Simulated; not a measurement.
# Be12, r2SCAN: a self-consistent calculation at fixed positions

Program: an electronic-structure code (development build), plane waves with its own PAW datasets. The cell is a slab in vacuum. It was generated, and needn't be a real material.

## Input

Lengths are in Å, energies in eV and positions fractional. Keys for the starting density, mixing and convergence are left out.

```yaml
crystal:
  lattice:
    - [2.349773, 0.0, 0.0]
    - [-1.159223, -4.228212, 0.0]
    - [0.0, 0.0, 26.59489711]
  atoms:
    - { symbol: Be, position: [0.90911, 0.206749, 0.31961019] }
    - { symbol: Be, position: [0.26879, 0.899198, 0.39889554] }
    - { symbol: Be, position: [0.48626, 0.688842, 0.461644] }
    - { symbol: Be, position: [0.89768, 0.412406, 0.53130329] }
    - { symbol: Be, position: [0.322386, 0.266327, 0.60900545] }
    - { symbol: Be, position: [0.884982, 0.950125, 0.66778803] }
    - { symbol: Be, position: [0.612432, 0.575186, 0.336328] }
    - { symbol: Be, position: [0.888262, 0.451918, 0.41972186] }
    - { symbol: Be, position: [0.242332, 0.114202, 0.46691233] }
    - { symbol: Be, position: [0.631421, 0.988934, 0.54457319] }
    - { symbol: Be, position: [0.173253, 0.753034, 0.60531957] }
    - { symbol: Be, position: [0.482262, 0.451775, 0.68038982] }
kpoints:
  mp_grid: { grid: [8, 4, 1], shift: [0.5, 0.5, 0.0] }
magnetization:
  spin_polarized: false
scf:
  occupations: { method: fermi_dirac, width: 0.0886 }
  lower_state_search: "off"
hamiltonian:
  pseudopotentials: { kind: paw }
  xc: r2scan
efield:
  axis: 3
  dipole_correction: true
basis:
  ecutwfc: 500
```

## Result

- Free energy: -1113.4789 eV per cell, -92.7899 eV per atom (its zero depends on the PAW datasets)
- Energy extrapolated to zero smearing: -1113.4472 eV per cell
- Valence electrons: 24
- k-points at the start of the run: 16
- Spin: not polarised

Electrons near each atom are the smooth valence density's integral over a sphere (radii in Å: Be 1.31). The spheres may overlap, only waves up to 11 Å⁻¹ are summed, and the values aren't ionic charges.

| Atom | Electrons |
|---|---|
| Be 1 | 1.77 |
| Be 2 | 2.10 |
| Be 3 | 2.49 |
| Be 4 | 2.02 |
| Be 5 | 2.13 |
| Be 6 | 1.95 |
| Be 7 | 1.94 |
| Be 8 | 2.35 |
| Be 9 | 2.24 |
| Be 10 | 2.17 |
| Be 11 | 2.16 |
| Be 12 | 1.76 |

Long-wave Fourier components of the smooth valence density, as its integral over the cell times exp(-iG·r), in electrons:

| h k l | d, Å | Re | Im |
|---|---|---|---|
| 0 0 1 | 26.595 | -17.7 | 0.41 |
| 0 0 2 | 13.297 | 4.86 | -0.30 |
| 0 0 3 | 8.865 | 3.46 | -0.31 |
| 0 0 4 | 6.649 | -3.25 | 0.97 |
| 0 0 5 | 5.319 | -0.44 | -1.30 |
| 0 0 6 | 4.433 | 1.57 | 1.20 |
| 0 1 0 | 4.228 | -0.42 | -0.38 |
| 0 1 1 | 4.176 | -0.03 | 0.76 |
| 0 1 -1 | 4.176 | 0.15 | -0.56 |
| 0 1 2 | 4.029 | 0.25 | -0.57 |
| 0 1 -2 | 4.029 | 0.85 | 1.15 |
| 0 1 3 | 3.816 | 0.25 | 0.43 |
| 0 1 -3 | 3.816 | -1.56 | -0.61 |
| 0 0 7 | 3.799 | 0.39 | -0.75 |

This state isn't known to be the ground state.
